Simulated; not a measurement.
# PbGeS3SeLi2, r2SCAN: a self-consistent calculation at fixed positions

Program: an electronic-structure code (development build), plane waves with its own PAW datasets. The cell is a crystal's, with a point defect. It was generated, and needn't be a real material.

## Input

Lengths are in Å, energies in eV and positions fractional. Keys for the starting density, mixing and convergence are left out.

```yaml
crystal:
  lattice:
    - [-3.208564, 3.299118, 3.749206]
    - [3.326178, -3.333288, 3.876777]
    - [3.065761, 3.190484, -3.777925]
  atoms:
    - { symbol: Pb, position: [0.017992, 0.990963, 0.007504] }
    - { symbol: Ge, position: [0.53973, 0.485143, 0.989065] }
    - { symbol: S, position: [0.450726, 0.450121, 0.598669] }
    - { symbol: S, position: [0.568324, 0.152901, 0.029735] }
    - { symbol: Se, position: [0.839819, 0.857644, 0.39714] }
    - { symbol: S, position: [0.120425, 0.508414, 0.983733] }
    - { symbol: Li, position: [0.746417, 0.242748, 0.485685] }
    - { symbol: Li, position: [0.257533, 0.762095, 0.526977] }
kpoints:
  mp_grid: { grid: [4, 4, 4], shift: [0.5, 0.0, 0.5] }
magnetization:
  spin_polarized: false
scf:
  occupations: { method: fermi_dirac }
  lower_state_search: "off"
hamiltonian:
  pseudopotentials: { kind: paw }
  xc: r2scan
total_charge: -2
basis:
  ecutwfc: 500
```

## Result

- Free energy: -24817.2764 eV per cell, -3102.1595 eV per atom (its zero depends on the PAW datasets)
- Energy extrapolated to zero smearing: -24817.2247 eV per cell
- Valence electrons: 70
- k-points at the start of the run: 32
- Spin: not polarised

Electrons near each atom are the smooth valence density's integral over a sphere (radii in Å: Pb 1.40, Ge 1.40, S 1.32, Se 1.40, Li 1.40). The spheres may overlap, only waves up to 11 Å⁻¹ are summed, and the values aren't ionic charges.

| Atom | Electrons |
|---|---|
| Pb 1 | 12.11 |
| Ge 2 | 13.94 |
| S 3 | 5.71 |
| S 4 | 5.60 |
| Se 5 | 15.51 |
| S 6 | 5.44 |
| Li 7 | 3.25 |
| Li 8 | 2.87 |

Long-wave Fourier components of the smooth valence density, as its integral over the cell times exp(-iG·r), in electrons:

| h k l | d, Å | Re | Im |
|---|---|---|---|
| 0 1 0 | 4.970 | 1.59 | 5.35 |
| 0 1 -1 | 4.959 | -12.7 | -1.33 |
| 1 0 0 | 4.920 | 1.38 | 10.7 |
| 1 0 -1 | 4.823 | -12.4 | -0.66 |
| 1 -1 0 | 4.654 | 27.3 | -3.55 |
| 0 0 1 | 4.452 | 11.6 | -5.43 |
| 1 1 -1 | 3.812 | 6.88 | -11.5 |
| 1 -1 1 | 3.242 | 5.12 | -10.0 |
| 1 -1 -1 | 3.192 | 4.22 | -0.52 |
| 0 2 -1 | 2.990 | 17.4 | -13.4 |
| 1 1 0 | 2.919 | 16.7 | 14.1 |
| 2 0 -1 | 2.909 | 17.7 | -23.3 |
| 1 1 -2 | 2.873 | 25.1 | 10.5 |
| 1 -2 1 | 2.766 | -9.69 | -2.49 |

This state isn't known to be the ground state.
